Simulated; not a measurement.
# Mg2Ti2O6, r2SCAN +U: a self-consistent calculation at fixed positions

Program: an electronic-structure code (development build), plane waves with its own PAW datasets. The cell matches entry 9010587 of the Crystallography Open Database, at 0.977 times its volume per atom.

## Input

Lengths are in Å, energies in eV and positions fractional. Keys for the starting density, mixing and convergence are left out.

```yaml
crystal:
  lattice:
    - [2.5083845, 1.44821294, 4.5978732]
    - [-2.5083845, 1.44821294, 4.5978732]
    - [0.0, -2.8964358, 4.5978732]
  atoms:
    - { symbol: Mg, position: [0.35986, 0.35986, 0.35986] }
    - { symbol: Mg, position: [0.64014, 0.64014, 0.64014] }
    - { symbol: Ti, position: [0.1459, 0.1459, 0.1459] }
    - { symbol: Ti, position: [0.8541, 0.8541, 0.8541] }
    - { symbol: O, position: [0.5649, 0.94801, 0.22434] }
    - { symbol: O, position: [0.22434, 0.5649, 0.94801] }
    - { symbol: O, position: [0.94801, 0.22434, 0.5649] }
    - { symbol: O, position: [0.4351, 0.05199, 0.77566] }
    - { symbol: O, position: [0.77566, 0.4351, 0.05199] }
    - { symbol: O, position: [0.05199, 0.77566, 0.4351] }
kpoints:
  mp_grid: { grid: [4, 4, 4], shift: [0.0, 0.0, 0.0] }
magnetization:
  spin_polarized: false
scf:
  occupations: { method: methfessel_paxton, width: 0.0435 }
hamiltonian:
  pseudopotentials: { kind: paw }
  xc: r2scan
  hubbard:
    projectors: all-electron-ortho-atomic
    sites: [{ species: Ti, l: d, u: 6.1, j: 0.48 }]
basis:
  ecutwfc: 500
```

## Result

- Free energy: -12280.5046 eV per cell, -1228.0505 eV per atom (its zero depends on the PAW datasets)
- Energy extrapolated to zero smearing: -12280.5046 eV per cell
- Valence electrons: 80
- k-points at the start of the run: 14
- Spin: not polarised

Electrons near each atom are the smooth valence density's integral over a sphere (radii in Å: Mg 1.40, Ti 1.40, O 0.95). The spheres may overlap, only waves up to 11 Å⁻¹ are summed, and the values aren't ionic charges.

| Atom | Electrons |
|---|---|
| Mg 1 | 9.67 |
| Mg 2 | 9.67 |
| Ti 3 | 12.13 |
| Ti 4 | 12.13 |
| O 5 | 5.87 |
| O 6 | 5.87 |
| O 7 | 5.87 |
| O 8 | 5.87 |
| O 9 | 5.87 |
| O 10 | 5.87 |

Eigenvalues of the Hubbard occupation matrices (for one spin):

- Ti 3 3d: 0.14 0.14 0.14 0.30 0.30
- Ti 4 3d: 0.14 0.14 0.14 0.30 0.30

Long-wave Fourier components of the smooth valence density, as its integral over the cell times exp(-iG·r), in electrons:

| h k l | d, Å | Re | Im |
|---|---|---|---|
| 1 1 1 | 4.598 | -4.94 | 0.00 |
| 0 0 1 | 4.144 | 2.34 | 0.00 |
| 0 1 0 | 4.144 | 2.34 | 0.00 |
| 1 0 0 | 4.144 | 2.34 | 0.00 |
| 0 1 1 | 3.676 | -9.97 | 0.00 |
| 1 1 0 | 3.676 | -9.97 | 0.00 |
| 1 0 1 | 3.676 | -9.97 | 0.00 |
| 1 2 1 | 2.701 | -21.7 | 0.00 |
| 1 1 2 | 2.701 | -21.7 | 0.00 |
| 2 1 1 | 2.701 | -21.7 | 0.00 |
| 0 1 -1 | 2.508 | 13.6 | 0.00 |
| 1 0 -1 | 2.508 | 13.6 | 0.00 |
| 1 -1 0 | 2.508 | 13.6 | 0.00 |
| 1 2 2 | 2.329 | 1.32 | 0.00 |

This state isn't known to be the ground state.
